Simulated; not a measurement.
# Ir2Nb6H2Sn2Ga2Ca2, a composed functional: a self-consistent calculation at fixed positions

Program: an electronic-structure code (development build), plane waves with its own PAW datasets. The cell is a stack of two films. It was generated, and needn't be a real material.

## Input

Lengths are in Å, energies in eV and positions fractional. Keys for the starting density, mixing and convergence are left out.

```yaml
crystal:
  lattice:
    - [5.039933, 0.027645, 0.113784]
    - [-0.026051, -4.812539, 0.192062]
    - [0.288947, -0.517585, 12.950719]
  atoms:
    - { symbol: Ir, position: [0.167179, 0.809222, 0.38435] }
    - { symbol: Ir, position: [0.645279, 0.29458, 0.165953] }
    - { symbol: Nb, position: [0.608192, 0.786274, 0.057838] }
    - { symbol: Nb, position: [0.15616, 0.568206, 0.156766] }
    - { symbol: Nb, position: [0.649794, 0.767266, 0.274673] }
    - { symbol: Nb, position: [0.19975, 0.068217, 0.163875] }
    - { symbol: Nb, position: [0.933482, 0.29508, 0.372975] }
    - { symbol: Nb, position: [0.428157, 0.260151, 0.374627] }
    - { symbol: H, position: [0.750364, 0.757227, 0.51333] }
    - { symbol: H, position: [0.770369, 0.276754, 0.775875] }
    - { symbol: Sn, position: [0.243317, 0.748382, 0.688521] }
    - { symbol: Sn, position: [0.244225, 0.259616, 0.958858] }
    - { symbol: Ga, position: [0.409204, 0.767302, 0.511613] }
    - { symbol: Ga, position: [0.401963, 0.259524, 0.769115] }
    - { symbol: Ca, position: [0.8, 0.230126, 0.594659] }
    - { symbol: Ca, position: [0.809362, 0.747212, 0.859181] }
kpoints:
  mp_grid: { grid: [4, 4, 2], shift: [0.5, 0.5, 0.5] }
magnetization:
  spin_polarized: false
scf:
  occupations: { method: fermi_dirac, width: 0.0152 }
  lower_state_search: "off"
hamiltonian:
  pseudopotentials: { kind: paw }
  xc: { exchange: r2scan, correlation: pbesol }
basis:
  ecutwfc: 500
```

## Result

- Free energy: -74712.4436 eV per cell, -4669.5277 eV per atom (its zero depends on the PAW datasets)
- Energy extrapolated to zero smearing: -74712.4390 eV per cell
- Valence electrons: 188
- k-points at the start of the run: 16
- Spin: not polarised

Electrons near each atom are the smooth valence density's integral over a sphere (radii in Å: Ir 1.40, Nb 1.40, H 0.66, Sn 1.40, Ga 1.40, Ca 1.40). The spheres may overlap, only waves up to 11 Å⁻¹ are summed, and the values aren't ionic charges.

| Atom | Electrons |
|---|---|
| Ir 1 | 16.44 |
| Ir 2 | 16.20 |
| Nb 3 | 11.42 |
| Nb 4 | 11.72 |
| Nb 5 | 11.35 |
| Nb 6 | 11.85 |
| Nb 7 | 11.63 |
| Nb 8 | 11.68 |
| H 9 | 0.62 |
| H 10 | 0.64 |
| Sn 11 | 12.44 |
| Sn 12 | 12.36 |
| Ga 13 | 12.92 |
| Ga 14 | 12.11 |
| Ca 15 | 8.41 |
| Ca 16 | 8.43 |

Long-wave Fourier components of the smooth valence density, as its integral over the cell times exp(-iG·r), in electrons:

| h k l | d, Å | Re | Im |
|---|---|---|---|
| 0 0 1 | 12.910 | -4.29 | -37.6 |
| 0 0 2 | 6.455 | -14.2 | -0.83 |
| 1 0 0 | 5.036 | -19.0 | -23.8 |
| 0 1 0 | 4.801 | 1.57 | -0.23 |
| 1 0 1 | 4.766 | 3.22 | 4.39 |
| 0 1 1 | 4.622 | -6.24 | -12.4 |
| 1 0 -1 | 4.621 | -8.52 | 7.82 |
| 0 1 -1 | 4.386 | -2.78 | -11.9 |
| 0 0 3 | 4.303 | -5.22 | -20.7 |
| 1 0 2 | 4.061 | 5.90 | 6.53 |
| 0 1 2 | 4.009 | 6.12 | 10.2 |
| 1 0 -2 | 3.885 | -4.58 | -10.7 |
| 0 1 -2 | 3.712 | 1.97 | 5.83 |
| 1 -1 0 | 3.499 | -7.32 | -7.38 |

This state isn't known to be the ground state.
